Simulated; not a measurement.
# YPd2Si2, PBE: a self-consistent calculation at fixed positions

Program: an electronic-structure code (development build), plane waves with its own PAW datasets. The cell is a known structure type with other elements put in, then strained and with its atoms displaced. It was generated, and needn't be a real material.

## Input

Lengths are in Å, energies in eV and positions fractional. Keys for the starting density, mixing and convergence are left out.

```yaml
crystal:
  lattice:
    - [-0.019363, 4.042467, 0.041479]
    - [4.124318, -0.019363, -0.120911]
    - [2.19826, 1.96154, -5.160572]
  atoms:
    - { symbol: "Y", position: [0.971965, 0.008618, 0.056928] }
    - { symbol: Pd, position: [0.728701, 0.28355, 0.479456] }
    - { symbol: Pd, position: [0.22566, 0.718364, 0.525372] }
    - { symbol: Si, position: [0.336318, 0.375334, 0.236046] }
    - { symbol: Si, position: [0.596466, 0.595801, 0.762669] }
kpoints:
  mp_grid: { grid: [5, 5, 4], shift: [0.5, 0.5, 0.0] }
magnetization:
  spin_polarized: false
scf:
  occupations: { method: fermi_dirac, width: 0.0208 }
  lower_state_search: "off"
hamiltonian:
  pseudopotentials: { kind: paw }
  xc: pbe
basis:
  ecutwfc: 420
```

## Result

- Free energy: -19070.0662 eV per cell, -3814.0132 eV per atom (its zero depends on the PAW datasets)
- Energy extrapolated to zero smearing: -19070.0643 eV per cell
- Valence electrons: 55
- k-points at the start of the run: 51
- Spin: not polarised

Electrons near each atom are the smooth valence density's integral over a sphere (radii in Å: Y 1.40, Pd 1.40, Si 1.40). The spheres may overlap, only waves up to 11 Å⁻¹ are summed, and the values aren't ionic charges.

| Atom | Electrons |
|---|---|
| Y 1 | 8.91 |
| Pd 2 | 17.63 |
| Pd 3 | 17.62 |
| Si 4 | 3.77 |
| Si 5 | 3.72 |

Long-wave Fourier components of the smooth valence density, as its integral over the cell times exp(-iG·r), in electrons:

| h k l | d, Å | Re | Im |
|---|---|---|---|
| 0 0 1 | 5.114 | -22.2 | -2.43 |
| 0 1 1 | 3.900 | 5.21 | -3.03 |
| 1 0 0 | 3.784 | 4.35 | 0.65 |
| 0 1 0 | 3.747 | -1.73 | -0.60 |
| 1 0 1 | 3.734 | 7.31 | -1.33 |
| 1 -1 0 | 2.897 | -15.2 | -1.94 |
| 1 1 1 | 2.873 | -15.7 | -3.29 |
| 0 1 2 | 2.704 | 6.07 | -3.18 |
| 1 0 -1 | 2.631 | 1.50 | 1.93 |
| 1 -1 -1 | 2.582 | 23.5 | 5.72 |
| 1 0 2 | 2.581 | -1.30 | -2.71 |
| 0 0 2 | 2.557 | 21.3 | -3.43 |
| 0 1 -1 | 2.555 | 11.6 | 1.38 |
| 1 1 2 | 2.533 | 23.3 | -0.19 |

This state isn't known to be the ground state.
